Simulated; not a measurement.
# SnErPd2, r2SCAN: a self-consistent calculation at fixed positions

Program: an electronic-structure code (development build), plane waves with its own PAW datasets. The cell is a known structure type with other elements put in, at an estimated volume. It was generated, and needn't be a real material.

## Input

Lengths are in Å, energies in eV and positions fractional. Keys for the starting density, mixing and convergence are left out.

```yaml
crystal:
  lattice:
    - [0.0, 3.348701, 3.348701]
    - [3.348701, 0.0, 3.348701]
    - [3.348701, 3.348701, 0.0]
  atoms:
    - { symbol: Sn, position: [0.5, 0.5, 0.5] }
    - { symbol: Er, position: [0.0, 0.0, 0.0] }
    - { symbol: Pd, position: [0.25, 0.25, 0.25] }
    - { symbol: Pd, position: [0.75, 0.75, 0.75] }
kpoints:
  mp_grid: { grid: [5, 5, 5], shift: [0.0, 0.0, 0.0] }
magnetization:
  spin_polarized: false
scf:
  occupations: { method: fermi_dirac }
  lower_state_search: "off"
hamiltonian:
  pseudopotentials: { kind: paw }
  xc: r2scan
basis:
  ecutwfc: 500
```

## Result

- Free energy: -32109.9773 eV per cell, -8027.4943 eV per atom (its zero depends on the PAW datasets)
- Energy extrapolated to zero smearing: -32109.7535 eV per cell
- Valence electrons: 72
- k-points at the start of the run: 10
- Spin: not polarised

Electrons near each atom are the smooth valence density's integral over a sphere (radii in Å: Sn 1.40, Er 1.40, Pd 1.40). The spheres may overlap, only waves up to 11 Å⁻¹ are summed, and the values aren't ionic charges.

| Atom | Electrons |
|---|---|
| Sn 1 | 12.32 |
| Er 2 | 20.10 |
| Pd 3 | 17.38 |
| Pd 4 | 17.38 |

Long-wave Fourier components of the smooth valence density, as its integral over the cell times exp(-iG·r), in electrons:

| h k l | d, Å | Re | Im |
|---|---|---|---|
| 0 0 1 | 3.867 | 6.88 | 0.00 |
| 0 1 0 | 3.867 | 6.88 | 0.00 |
| 1 0 0 | 3.867 | 6.88 | 0.00 |
| 1 1 1 | 3.867 | 6.88 | 0.00 |
| 0 1 1 | 3.349 | -0.90 | 0.00 |
| 1 0 1 | 3.349 | -0.90 | 0.00 |
| 1 1 0 | 3.349 | -0.90 | 0.00 |
| 1 2 1 | 2.368 | 37.1 | 0.00 |
| 2 1 1 | 2.368 | 37.1 | 0.00 |
| 0 1 -1 | 2.368 | 37.1 | 0.00 |
| 1 0 -1 | 2.368 | 37.1 | 0.00 |
| 1 1 2 | 2.368 | 37.1 | 0.00 |
| 1 -1 0 | 2.368 | 37.1 | 0.00 |
| 0 1 2 | 2.019 | 5.10 | 0.00 |

A later search on this cell and these settings reached a state 18 meV per atom lower, so the state above isn't the ground state.
